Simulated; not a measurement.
# Cu5Al5As, a composed functional: a self-consistent calculation at fixed positions

Program: an electronic-structure code (development build), plane waves with its own PAW datasets. The cell is a crystal's, with a point defect. It was generated, and needn't be a real material.

## Input

Lengths are in Å, energies in eV and positions fractional. Keys for the starting density, mixing and convergence are left out.

```yaml
crystal:
  lattice:
    - [-0.057768, 4.309431, -0.004506]
    - [2.127736, -2.177653, -5.961248]
    - [-6.269531, 2.239616, -0.049401]
  atoms:
    - { symbol: Cu, position: [0.007429, 0.991464, 0.985865] }
    - { symbol: Cu, position: [0.26506, 0.243842, 0.72433] }
    - { symbol: Cu, position: [0.721814, 0.758614, 0.283848] }
    - { symbol: Cu, position: [0.119199, 0.757322, 0.564551] }
    - { symbol: Cu, position: [0.877408, 0.211496, 0.463504] }
    - { symbol: Al, position: [0.493893, 0.499336, 0.508449] }
    - { symbol: Al, position: [0.161305, 0.453586, 0.147198] }
    - { symbol: Al, position: [0.846419, 0.536075, 0.851889] }
    - { symbol: Al, position: [0.38027, 0.989307, 0.220927] }
    - { symbol: Al, position: [0.626285, 0.020997, 0.79086] }
    - { symbol: As, position: [0.482128, 0.729039, 0.865219] }
kpoints:
  mp_grid: { grid: [5, 3, 3], shift: [0.5, 0.0, 0.0] }
magnetization:
  spin_polarized: false
scf:
  occupations: { method: fermi_dirac, width: 0.0495 }
  lower_state_search: "off"
hamiltonian:
  pseudopotentials: { kind: paw }
  xc: { exchange: r2scan, correlation: pbe }
basis:
  ecutwfc: 500
```

## Result

- Free energy: -40715.4430 eV per cell, -3701.4039 eV per atom (its zero depends on the PAW datasets)
- Energy extrapolated to zero smearing: -40715.4247 eV per cell
- Valence electrons: 125
- k-points at the start of the run: 23
- Spin: not polarised

Electrons near each atom are the smooth valence density's integral over a sphere (radii in Å: Cu 1.40, Al 1.40, As 1.40). The spheres may overlap, only waves up to 11 Å⁻¹ are summed, and the values aren't ionic charges.

| Atom | Electrons |
|---|---|
| Cu 1 | 18.83 |
| Cu 2 | 18.72 |
| Cu 3 | 18.59 |
| Cu 4 | 18.63 |
| Cu 5 | 18.54 |
| Al 6 | 2.39 |
| Al 7 | 1.89 |
| Al 8 | 2.34 |
| Al 9 | 2.20 |
| Al 10 | 2.62 |
| As 11 | 14.97 |

Long-wave Fourier components of the smooth valence density, as its integral over the cell times exp(-iG·r), in electrons:

| h k l | d, Å | Re | Im |
|---|---|---|---|
| 0 1 0 | 5.979 | 20.6 | 14.4 |
| 0 0 1 | 5.901 | -12.3 | 14.7 |
| 0 1 -1 | 5.111 | -1.79 | 9.62 |
| 1 -1 1 | 4.000 | 31.4 | 3.17 |
| 1 0 0 | 3.940 | 22.0 | -2.01 |
| 1 0 1 | 3.738 | 24.7 | -6.93 |
| 1 -1 0 | 3.682 | 27.7 | 12.9 |
| 0 1 1 | 3.649 | 23.0 | 7.22 |
| 0 2 -1 | 3.104 | 37.1 | 14.3 |
| 0 1 -2 | 3.071 | 20.0 | -5.26 |
| 1 -1 2 | 3.034 | -49.3 | 7.29 |
| 1 -2 1 | 3.024 | 12.0 | -0.84 |
| 1 1 0 | 3.002 | 9.90 | -8.26 |
| 0 2 0 | 2.990 | -49.4 | -6.12 |

This state isn't known to be the ground state.
